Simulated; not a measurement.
# EuN, RPBE: a self-consistent calculation at fixed positions

Program: an electronic-structure code (development build), plane waves with its own PAW datasets. The cell is a known structure type with other elements put in, at an estimated volume. It was generated, and needn't be a real material.

## Input

Lengths are in Å, energies in eV and positions fractional. Keys for the starting density, mixing and convergence are left out.

```yaml
crystal:
  lattice:
    - [0.0, 2.853869, 2.853869]
    - [2.853869, 0.0, 2.853869]
    - [2.853869, 2.853869, 0.0]
  atoms:
    - { symbol: Eu, position: [0.0, 0.0, 0.0] }
    - { symbol: "N", position: [0.5, 0.5, 0.5] }
kpoints:
  mp_grid: { grid: [6, 6, 6], shift: [0.0, 0.0, 0.0] }
magnetization:
  spin_polarized: false
scf:
  occupations: { method: fermi_dirac, width: 0.0287 }
  lower_state_search: "off"
hamiltonian:
  pseudopotentials: { kind: paw }
  xc: rpbe
basis:
  ecutwfc: 420
```

## Result

- Free energy: -9156.9084 eV per cell, -4578.4542 eV per atom (its zero depends on the PAW datasets)
- Energy extrapolated to zero smearing: -9156.8841 eV per cell
- Valence electrons: 22
- k-points at the start of the run: 16
- Spin: not polarised

Electrons near each atom are the smooth valence density's integral over a sphere (radii in Å: Eu 1.40, N 1.02). The spheres may overlap, only waves up to 11 Å⁻¹ are summed, and the values aren't ionic charges.

| Atom | Electrons |
|---|---|
| Eu 1 | 14.54 |
| N 2 | 4.50 |

Long-wave Fourier components of the smooth valence density, as its integral over the cell times exp(-iG·r), in electrons:

| h k l | d, Å | Re | Im |
|---|---|---|---|
| 0 0 1 | 3.295 | 6.62 | 0.00 |
| 0 1 0 | 3.295 | 6.62 | 0.00 |
| 1 0 0 | 3.295 | 6.62 | 0.00 |
| 1 1 1 | 3.295 | 6.62 | 0.00 |
| 0 1 1 | 2.854 | 12.5 | 0.00 |
| 1 0 1 | 2.854 | 12.5 | 0.00 |
| 1 1 0 | 2.854 | 12.5 | 0.00 |
| 0 1 -1 | 2.018 | 7.95 | 0.00 |
| 1 0 -1 | 2.018 | 7.95 | 0.00 |
| 1 1 2 | 2.018 | 7.95 | 0.00 |
| 1 2 1 | 2.018 | 7.95 | 0.00 |
| 1 -1 0 | 2.018 | 7.95 | 0.00 |
| 2 1 1 | 2.018 | 7.95 | 0.00 |
| 0 1 2 | 1.721 | 3.15 | 0.00 |

A later search on this cell and these settings reached a state 7.3 meV per atom lower, so the state above isn't the ground state.
